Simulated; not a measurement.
# TaF3, r2SCAN: a self-consistent calculation at fixed positions

Program: an electronic-structure code (development build), plane waves with its own PAW datasets. The cell is strained, with displaced atoms. It was generated, and needn't be a real material.

## Input

Lengths are in Å, energies in eV and positions fractional. Keys for the starting density, mixing and convergence are left out.

```yaml
crystal:
  lattice:
    - [3.891445, -0.032715, 0.006378]
    - [-0.032715, 3.870496, 0.001108]
    - [0.006378, 0.001108, 3.988028]
  atoms:
    - { symbol: Ta, position: [0.988993, 0.010286, 0.000291] }
    - { symbol: F, position: [0.500119, 0.005025, 0.011241] }
    - { symbol: F, position: [0.998005, 0.509703, 0.957932] }
    - { symbol: F, position: [0.017178, 0.008152, 0.501546] }
kpoints:
  mp_grid: { grid: [5, 5, 5], shift: [0.0, 0.5, 0.5] }
magnetization:
  spin_polarized: false
scf:
  occupations: { method: methfessel_paxton, width: 0.1086 }
  lower_state_search: "off"
hamiltonian:
  pseudopotentials: { kind: paw }
  xc: r2scan
basis:
  ecutwfc: 500
```

## Result

- Free energy: -12374.5861 eV per cell, -3093.6465 eV per atom (its zero depends on the PAW datasets)
- Energy extrapolated to zero smearing: -12374.5851 eV per cell
- Valence electrons: 34
- k-points at the start of the run: 63
- Spin: not polarised

Electrons near each atom are the smooth valence density's integral over a sphere (radii in Å: Ta 1.40, F 0.96). The spheres may overlap, only waves up to 11 Å⁻¹ are summed, and the values aren't ionic charges.

| Atom | Electrons |
|---|---|
| Ta 1 | 12.11 |
| F 2 | 6.87 |
| F 3 | 6.88 |
| F 4 | 6.83 |

Long-wave Fourier components of the smooth valence density, as its integral over the cell times exp(-iG·r), in electrons:

| h k l | d, Å | Re | Im |
|---|---|---|---|
| 0 0 1 | 3.988 | 14.3 | 1.21 |
| 1 0 0 | 3.891 | 14.4 | 0.00 |
| 0 1 0 | 3.870 | 14.3 | -0.67 |
| 1 0 1 | 2.790 | 0.65 | 2.84 |
| 1 0 -1 | 2.780 | 0.66 | -0.72 |
| 0 1 1 | 2.778 | 0.87 | -1.68 |
| 0 1 -1 | 2.776 | 1.05 | 1.72 |
| 1 -1 0 | 2.767 | 0.74 | -0.03 |
| 1 1 0 | 2.721 | 0.64 | -0.37 |
| 1 -1 1 | 2.276 | -8.81 | -0.42 |
| 1 -1 -1 | 2.272 | -8.96 | 1.23 |
| 1 1 1 | 2.251 | -8.81 | 0.27 |
| 1 1 -1 | 2.245 | -8.72 | 1.90 |
| 0 0 2 | 1.994 | 15.0 | 1.36 |

This state isn't known to be the ground state.
